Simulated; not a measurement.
# Ba2CaTeO6, PBE: a self-consistent calculation at fixed positions

Program: an electronic-structure code (development build), plane waves with its own PAW datasets. The cell matches entry 2311579 of the Crystallography Open Database, at 0.970 times its volume per atom.

## Input

Lengths are in Å, energies in eV and positions fractional. Keys for the starting density, mixing and convergence are left out.

```yaml
crystal:
  lattice:
    - [0.0, 4.13451772, 4.13451772]
    - [4.13451772, 0.0, 4.13451772]
    - [4.13451772, 4.13451772, 0.0]
  atoms:
    - { symbol: Ba, position: [0.25, 0.25, 0.25] }
    - { symbol: Ba, position: [0.75, 0.75, 0.75] }
    - { symbol: Ca, position: [0.0, 0.0, 0.0] }
    - { symbol: Te, position: [0.5, 0.5, 0.5] }
    - { symbol: O, position: [0.731, 0.269, 0.269] }
    - { symbol: O, position: [0.269, 0.731, 0.269] }
    - { symbol: O, position: [0.269, 0.731, 0.731] }
    - { symbol: O, position: [0.731, 0.269, 0.731] }
    - { symbol: O, position: [0.269, 0.269, 0.731] }
    - { symbol: O, position: [0.731, 0.731, 0.269] }
kpoints:
  mp_grid: { grid: [4, 4, 4], shift: [0.0, 0.0, 0.0] }
magnetization:
  spin_polarized: false
scf:
  occupations: { method: fermi_dirac }
hamiltonian:
  pseudopotentials: { kind: paw }
  xc: pbe
basis:
  ecutwfc: 420
```

## Result

- Free energy: -24108.9386 eV per cell, -2410.8939 eV per atom (its zero depends on the PAW datasets)
- Energy extrapolated to zero smearing: -24108.9386 eV per cell
- Valence electrons: 82
- k-points at the start of the run: 8
- Spin: not polarised

Electrons near each atom are the smooth valence density's integral over a sphere (radii in Å: Ba 1.40, Ca 1.40, Te 1.40, O 0.95). The spheres may overlap, only waves up to 11 Å⁻¹ are summed, and the values aren't ionic charges.

| Atom | Electrons |
|---|---|
| Ba 1 | 7.38 |
| Ba 2 | 7.38 |
| Ca 3 | 8.91 |
| Te 4 | 15.58 |
| O 5 | 5.77 |
| O 6 | 5.77 |
| O 7 | 5.77 |
| O 8 | 5.77 |
| O 9 | 5.77 |
| O 10 | 5.77 |

Long-wave Fourier components of the smooth valence density, as its integral over the cell times exp(-iG·r), in electrons:

| h k l | d, Å | Re | Im |
|---|---|---|---|
| 0 0 1 | 4.774 | -8.54 | 0.00 |
| 0 1 0 | 4.774 | -8.54 | 0.00 |
| 1 0 0 | 4.774 | -8.54 | 0.00 |
| 1 1 1 | 4.774 | -8.54 | 0.00 |
| 0 1 1 | 4.135 | 18.4 | 0.00 |
| 1 0 1 | 4.135 | 18.4 | 0.00 |
| 1 1 0 | 4.135 | 18.4 | 0.00 |
| 0 1 -1 | 2.924 | 12.6 | 0.00 |
| 1 0 -1 | 2.924 | 12.6 | 0.00 |
| 1 1 2 | 2.924 | 12.6 | 0.00 |
| 1 2 1 | 2.924 | 12.6 | 0.00 |
| 1 -1 0 | 2.924 | 12.6 | 0.00 |
| 2 1 1 | 2.924 | 12.6 | 0.00 |
| 0 1 2 | 2.493 | -2.07 | 0.00 |

This state isn't known to be the ground state.
